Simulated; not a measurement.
# LuK2B2O6, PBEsol: a self-consistent calculation at fixed positions

Program: an electronic-structure code (development build), plane waves with its own PAW datasets. The cell is a known structure type with other elements put in, at an estimated volume, with no exact symmetry. It was generated, and needn't be a real material.

## Input

Lengths are in Å, energies in eV and positions fractional. Keys for the starting density, mixing and convergence are left out.

```yaml
crystal:
  lattice:
    - [2.95138796, 4.94196114, -0.02856099]
    - [-2.71363729, 4.80469536, 0.06412235]
    - [-0.18169489, -3.22619166, 6.25185424]
  atoms:
    - { symbol: Lu, position: [0.980941, 0.015744, 0.974078] }
    - { symbol: K, position: [0.190083, 0.217221, 0.621064] }
    - { symbol: K, position: [0.803217, 0.794923, 0.384001] }
    - { symbol: B, position: [0.427245, 0.39484, 0.211764] }
    - { symbol: B, position: [0.572786, 0.556487, 0.769505] }
    - { symbol: O, position: [0.255751, 0.270049, 0.214656] }
    - { symbol: O, position: [0.723282, 0.239921, 0.205343] }
    - { symbol: O, position: [0.258841, 0.699725, 0.212545] }
    - { symbol: O, position: [0.341607, 0.73115, 0.768645] }
    - { symbol: O, position: [0.718506, 0.769065, 0.787398] }
    - { symbol: O, position: [0.740305, 0.266222, 0.760005] }
kpoints:
  mp_grid: { grid: [4, 4, 3], shift: [0.5, 0.5, 0.5] }
magnetization:
  spin_polarized: false
scf:
  occupations: { method: gaussian, width: 0.0971 }
  lower_state_search: "off"
hamiltonian:
  pseudopotentials: { kind: paw }
  xc: pbesol
basis:
  ecutwfc: 420
```

## Result

- Free energy: -21322.6217 eV per cell, -1938.4202 eV per atom (its zero depends on the PAW datasets)
- Energy extrapolated to zero smearing: -21322.6016 eV per cell
- Valence electrons: 85
- k-points at the start of the run: 24
- Spin: not polarised

Electrons near each atom are the smooth valence density's integral over a sphere (radii in Å: Lu 1.40, K 1.40, B 1.15, O 0.95). The spheres may overlap, only waves up to 11 Å⁻¹ are summed, and the values aren't ionic charges.

| Atom | Electrons |
|---|---|
| Lu 1 | 23.03 |
| K 2 | 7.81 |
| K 3 | 7.81 |
| B 4 | 4.20 |
| B 5 | 5.31 |
| O 6 | 5.68 |
| O 7 | 5.70 |
| O 8 | 5.66 |
| O 9 | 5.96 |
| O 10 | 5.57 |
| O 11 | 5.87 |

Long-wave Fourier components of the smooth valence density, as its integral over the cell times exp(-iG·r), in electrons:

| h k l | d, Å | Re | Im |
|---|---|---|---|
| 0 0 1 | 6.261 | 18.3 | 4.12 |
| 1 0 0 | 4.801 | 16.2 | 3.39 |
| 1 1 -1 | 4.704 | 15.6 | -2.70 |
| 0 1 0 | 4.679 | 18.1 | -2.92 |
| 1 0 -1 | 4.459 | 20.1 | 1.68 |
| 1 1 0 | 4.338 | 21.3 | 1.40 |
| 0 1 -1 | 4.214 | 19.7 | -6.14 |
| 0 1 1 | 3.409 | 12.1 | 1.80 |
| 1 0 1 | 3.381 | 9.07 | 2.44 |
| 1 1 -2 | 3.366 | 9.91 | -2.48 |
| 0 0 2 | 3.131 | -10.3 | 2.54 |
| 1 0 -2 | 3.040 | 36.9 | -3.35 |
| 1 1 1 | 2.986 | 35.1 | 3.79 |
| 0 1 -2 | 2.911 | 34.0 | -7.53 |

This state isn't known to be the ground state.
